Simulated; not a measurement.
# Sr8H7Ge9Ga8, PBE: a self-consistent calculation at fixed positions

Program: an electronic-structure code (development build), plane waves with its own PAW datasets. The cell is a crystal's, with a point defect. It was generated, and needn't be a real material. It carries a charge of +2 e.

## Input

Lengths are in Å, energies in eV and positions fractional. Keys for the starting density, mixing and convergence are left out.

```yaml
crystal:
  lattice:
    - [8.639869, 0.002474, 0.01192]
    - [-4.310778, 7.480991, 5.08047]
    - [4.324806, -7.479561, 5.090284]
  atoms:
    - { symbol: Sr, position: [0.99744, 0.999422, 0.002062] }
    - { symbol: Sr, position: [9.1e-05, 0.499072, 0.497726] }
    - { symbol: Sr, position: [0.004353, 0.749965, 0.247113] }
    - { symbol: Sr, position: [0.00884, 0.248802, 0.74459] }
    - { symbol: Sr, position: [0.491534, 0.999902, 0.007489] }
    - { symbol: Sr, position: [0.506727, 0.500546, 0.493918] }
    - { symbol: Sr, position: [0.500407, 0.75357, 0.251665] }
    - { symbol: Sr, position: [0.497248, 0.242628, 0.746253] }
    - { symbol: H, position: [0.332131, 0.532666, 0.366626] }
    - { symbol: H, position: [0.332813, 0.037566, 0.869768] }
    - { symbol: H, position: [0.334511, 0.783984, 0.118436] }
    - { symbol: H, position: [0.334055, 0.281557, 0.617858] }
    - { symbol: H, position: [0.841106, 0.539162, 0.365556] }
    - { symbol: H, position: [0.83384, 0.036126, 0.867223] }
    - { symbol: H, position: [0.831889, 0.784317, 0.119525] }
    - { symbol: Ge, position: [0.834373, 0.286701, 0.623444] }
    - { symbol: Ge, position: [0.167687, 0.38945, 0.053275] }
    - { symbol: Ge, position: [0.164488, 0.887103, 0.552848] }
    - { symbol: Ge, position: [0.165463, 0.135678, 0.300516] }
    - { symbol: Ge, position: [0.168316, 0.630617, 0.800452] }
    - { symbol: Ge, position: [0.667838, 0.389884, 0.054917] }
    - { symbol: Ge, position: [0.664086, 0.885649, 0.551873] }
    - { symbol: Ge, position: [0.671424, 0.141328, 0.306566] }
    - { symbol: Ge, position: [0.668632, 0.632339, 0.796695] }
    - { symbol: Ga, position: [0.33299, 0.359908, 0.189463] }
    - { symbol: Ga, position: [0.335198, 0.862552, 0.691212] }
    - { symbol: Ga, position: [0.340331, 0.116877, 0.444534] }
    - { symbol: Ga, position: [0.334607, 0.614344, 0.946145] }
    - { symbol: Ga, position: [0.836202, 0.364599, 0.193342] }
    - { symbol: Ga, position: [0.830541, 0.857429, 0.691066] }
    - { symbol: Ga, position: [0.832934, 0.114371, 0.448015] }
    - { symbol: Ga, position: [0.837839, 0.617588, 0.947324] }
kpoints:
  mp_grid: { grid: [3, 2, 2], shift: [0.5, 0.0, 0.5] }
magnetization:
  spin_polarized: false
scf:
  occupations: { method: fermi_dirac }
  lower_state_search: "off"
hamiltonian:
  pseudopotentials: { kind: paw }
  xc: pbe
total_charge: 2
basis:
  ecutwfc: 420
```

## Result

- Free energy: -97406.9642 eV per cell, -3043.9676 eV per atom (its zero depends on the PAW datasets)
- Energy extrapolated to zero smearing: -97406.8381 eV per cell
- Valence electrons: 315
- k-points at the start of the run: 6
- Spin: not polarised

Electrons near each atom are the smooth valence density's integral over a sphere (radii in Å: Sr 1.40, H 0.66, Ge 1.40, Ga 1.40). The spheres may overlap, only waves up to 11 Å⁻¹ are summed, and the values aren't ionic charges.

| Atom | Electrons |
|---|---|
| Sr 1 | 8.01 |
| Sr 2 | 8.14 |
| Sr 3 | 8.02 |
| Sr 4 | 8.15 |
| Sr 5 | 7.99 |
| Sr 6 | 8.00 |
| Sr 7 | 8.01 |
| Sr 8 | 8.15 |
| H 9 | 0.65 |
| H 10 | 0.65 |
| H 11 | 0.67 |
| H 12 | 0.67 |
| H 13 | 0.66 |
| H 14 | 0.65 |
| H 15 | 0.67 |
| Ge 16 | 14.13 |
| Ge 17 | 12.94 |
| Ge 18 | 12.93 |
| Ge 19 | 12.89 |
| Ge 20 | 12.91 |
| Ge 21 | 12.91 |
| Ge 22 | 12.91 |
| Ge 23 | 12.92 |
| Ge 24 | 12.90 |
| Ga 25 | 12.11 |
| Ga 26 | 12.08 |
| Ga 27 | 12.12 |
| Ga 28 | 12.12 |
| Ga 29 | 12.12 |
| Ga 30 | 12.09 |
| Ga 31 | 13.22 |
| Ga 32 | 12.11 |

Long-wave Fourier components of the smooth valence density, as the integral over the cell of the density times exp(-iG·r), in electrons:

| h k l | d, Å | Re | Im |
|---|---|---|---|
| 0 1 0 | 8.413 | -3.69 | -12.0 |
| 0 0 1 | 8.410 | -10.0 | 7.60 |
| 1 0 0 | 7.484 | 6.30 | 10.0 |
| 0 1 -1 | 7.481 | -6.86 | 10.7 |
| 1 -1 1 | 7.480 | 6.02 | -10.1 |
| 1 0 1 | 6.594 | -10.1 | -5.38 |
| 1 -1 0 | 6.576 | -11.7 | 2.75 |
| 0 1 1 | 5.085 | -100 | 5.88 |
| 1 1 0 | 4.948 | 6.33 | -8.01 |
| 1 -1 2 | 4.945 | 1.82 | 9.80 |
| 1 0 -1 | 4.940 | 3.39 | -12.5 |
| 1 -2 1 | 4.939 | 9.72 | 7.17 |
| 0 2 -1 | 4.479 | 10.5 | 3.49 |
| 0 1 -2 | 4.478 | 10.6 | -1.83 |

This state isn't known to be the ground state.
